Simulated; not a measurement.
# B2Be4O6F2, PBE: a self-consistent calculation at fixed positions

Program: an electronic-structure code (development build), plane waves with its own PAW datasets. The cell is strained, with displaced atoms. It was generated, and needn't be a real material.

## Input

Lengths are in Å, energies in eV and positions fractional. Keys for the starting density, mixing and convergence are left out.

```yaml
crystal:
  lattice:
    - [4.509726, -0.00112, -0.000846]
    - [-2.255833, 3.904833, -0.002407]
    - [-2.25677, 1.295867, 8.445945]
  atoms:
    - { symbol: B, position: [0.760505, 0.261294, 0.24377] }
    - { symbol: B, position: [0.250297, 0.757834, 0.757192] }
    - { symbol: Be, position: [0.428539, 0.559388, 0.310936] }
    - { symbol: Be, position: [0.056212, 0.940662, 0.18745] }
    - { symbol: Be, position: [0.549012, 0.445405, 0.679905] }
    - { symbol: Be, position: [0.951039, 0.066011, 0.820029] }
    - { symbol: O, position: [0.060328, 0.267909, 0.25357] }
    - { symbol: O, position: [0.740221, 0.534238, 0.251142] }
    - { symbol: O, position: [0.440877, 0.915585, 0.247762] }
    - { symbol: O, position: [0.94302, 0.745831, 0.75729] }
    - { symbol: O, position: [0.237008, 0.40915, 0.740907] }
    - { symbol: O, position: [0.554626, 0.077466, 0.749467] }
    - { symbol: F, position: [0.511269, 0.499316, 0.498948] }
    - { symbol: F, position: [0.000875, 0.000609, 0.998597] }
kpoints:
  mp_grid: { grid: [5, 5, 2], shift: [0.5, 0.5, 0.5] }
magnetization:
  spin_polarized: false
scf:
  occupations: { method: fermi_dirac }
  lower_state_search: "off"
hamiltonian:
  pseudopotentials: { kind: paw }
  xc: pbe
basis:
  ecutwfc: 420
```

## Result

- Free energy: -5721.6486 eV per cell, -408.6892 eV per atom (its zero depends on the PAW datasets)
- Energy extrapolated to zero smearing: -5721.6486 eV per cell
- Valence electrons: 64
- k-points at the start of the run: 25
- Spin: not polarised

Electrons near each atom are the smooth valence density's integral over a sphere (radii in Å: B 1.15, Be 1.31, O 0.95, F 0.96). The spheres may overlap, only waves up to 11 Å⁻¹ are summed, and the values aren't ionic charges.

| Atom | Electrons |
|---|---|
| B 1 | 5.50 |
| B 2 | 4.58 |
| Be 3 | 5.04 |
| Be 4 | 3.76 |
| Be 5 | 4.99 |
| Be 6 | 4.84 |
| O 7 | 6.05 |
| O 8 | 6.03 |
| O 9 | 5.91 |
| O 10 | 5.98 |
| O 11 | 5.90 |
| O 12 | 5.93 |
| F 13 | 6.82 |
| F 14 | 6.83 |

Long-wave Fourier components of the smooth valence density, as the integral over the cell of the density times exp(-iG·r), in electrons:

| h k l | d, Å | Re | Im |
|---|---|---|---|
| 0 0 1 | 8.447 | 0.01 | -0.03 |
| 0 0 2 | 4.223 | -25.1 | 0.22 |
| 1 -1 -1 | 3.860 | -2.26 | -1.58 |
| 0 1 0 | 3.860 | -1.17 | -1.55 |
| 1 0 0 | 3.858 | 0.15 | 0.00 |
| 1 -1 0 | 3.733 | 7.94 | -0.66 |
| 1 0 -1 | 3.732 | 8.23 | -0.82 |
| 0 1 1 | 3.730 | 10.2 | 2.06 |
| 0 1 -1 | 3.326 | 15.7 | -0.92 |
| 1 -1 -2 | 3.324 | 16.4 | -0.48 |
| 1 0 1 | 3.322 | 17.0 | 0.58 |
| 1 0 -2 | 3.095 | 0.41 | -0.16 |
| 1 -1 1 | 3.094 | 1.59 | 1.22 |
| 0 1 2 | 3.091 | 0.39 | 1.60 |

This state isn't known to be the ground state.
